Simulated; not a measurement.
# S6Na4Ge2, PBE: a self-consistent calculation at fixed positions

Program: an electronic-structure code (development build), plane waves with its own PAW datasets. The cell is disordered. It was generated, and needn't be a real material.

## Input

Lengths are in Å, energies in eV and positions fractional. Keys for the starting density, mixing and convergence are left out.

```yaml
crystal:
  lattice:
    - [5.861037, -0.870198, 0.966819]
    - [0.592944, 6.610442, 0.144114]
    - [-0.6384, -0.237753, 6.531886]
  atoms:
    - { symbol: S, position: [0.07268, 0.861803, 0.346901] }
    - { symbol: S, position: [0.77019, 0.359483, 0.522173] }
    - { symbol: S, position: [0.331862, 0.745619, 0.059773] }
    - { symbol: S, position: [0.339494, 0.100027, 0.158766] }
    - { symbol: Na, position: [0.25834, 0.375287, 0.847324] }
    - { symbol: Na, position: [0.447438, 0.650306, 0.463808] }
    - { symbol: Na, position: [0.029561, 0.919602, 0.782798] }
    - { symbol: Na, position: [0.74243, 0.307962, 0.010352] }
    - { symbol: Ge, position: [0.52365, 0.016125, 0.724666] }
    - { symbol: Ge, position: [0.719454, 0.886747, 0.153728] }
    - { symbol: S, position: [0.071081, 0.500683, 0.250509] }
    - { symbol: S, position: [0.13532, 0.21268, 0.467998] }
kpoints:
  mp_grid: { grid: [3, 3, 3], shift: [0.0, 0.5, 0.5] }
magnetization:
  spin_polarized: false
scf:
  occupations: { method: fermi_dirac }
  lower_state_search: "off"
hamiltonian:
  pseudopotentials: { kind: paw }
  xc: pbe
basis:
  ecutwfc: 420
```

## Result

- Free energy: -19946.2133 eV per cell, -1662.1844 eV per atom (its zero depends on the PAW datasets)
- Energy extrapolated to zero smearing: -19946.1070 eV per cell
- Valence electrons: 100
- k-points at the start of the run: 14
- Spin: not polarised

Electrons near each atom are the smooth valence density's integral over a sphere (radii in Å: S 1.32, Na 1.40, Ge 1.40). The spheres may overlap, only waves up to 11 Å⁻¹ are summed, and the values aren't ionic charges.

| Atom | Electrons |
|---|---|
| S 1 | 5.29 |
| S 2 | 5.12 |
| S 3 | 5.30 |
| S 4 | 5.25 |
| Na 5 | 8.32 |
| Na 6 | 8.29 |
| Na 7 | 8.30 |
| Na 8 | 8.28 |
| Ge 9 | 12.54 |
| Ge 10 | 12.63 |
| S 11 | 5.23 |
| S 12 | 5.23 |

Long-wave Fourier components of the smooth valence density, as its integral over the cell times exp(-iG·r), in electrons:

| h k l | d, Å | Re | Im |
|---|---|---|---|
| 0 1 0 | 6.628 | 16.1 | 1.28 |
| 0 0 1 | 6.550 | 6.28 | -1.12 |
| 1 0 0 | 5.981 | -7.75 | -1.36 |
| 0 1 -1 | 4.705 | -5.92 | -9.15 |
| 0 1 1 | 4.614 | 15.9 | 3.20 |
| 1 0 1 | 4.577 | 6.23 | 0.49 |
| 1 -1 0 | 4.560 | -5.07 | 10.4 |
| 1 1 0 | 4.329 | -4.29 | 4.99 |
| 1 0 -1 | 4.271 | -6.21 | 11.4 |
| 1 -1 1 | 3.864 | 3.20 | -3.24 |
| 1 1 1 | 3.676 | -8.43 | 11.4 |
| 1 -1 -1 | 3.631 | -8.97 | 2.32 |
| 1 1 -1 | 3.551 | -0.48 | 10.4 |
| 0 2 0 | 3.314 | 4.92 | 20.4 |

This state isn't known to be the ground state.
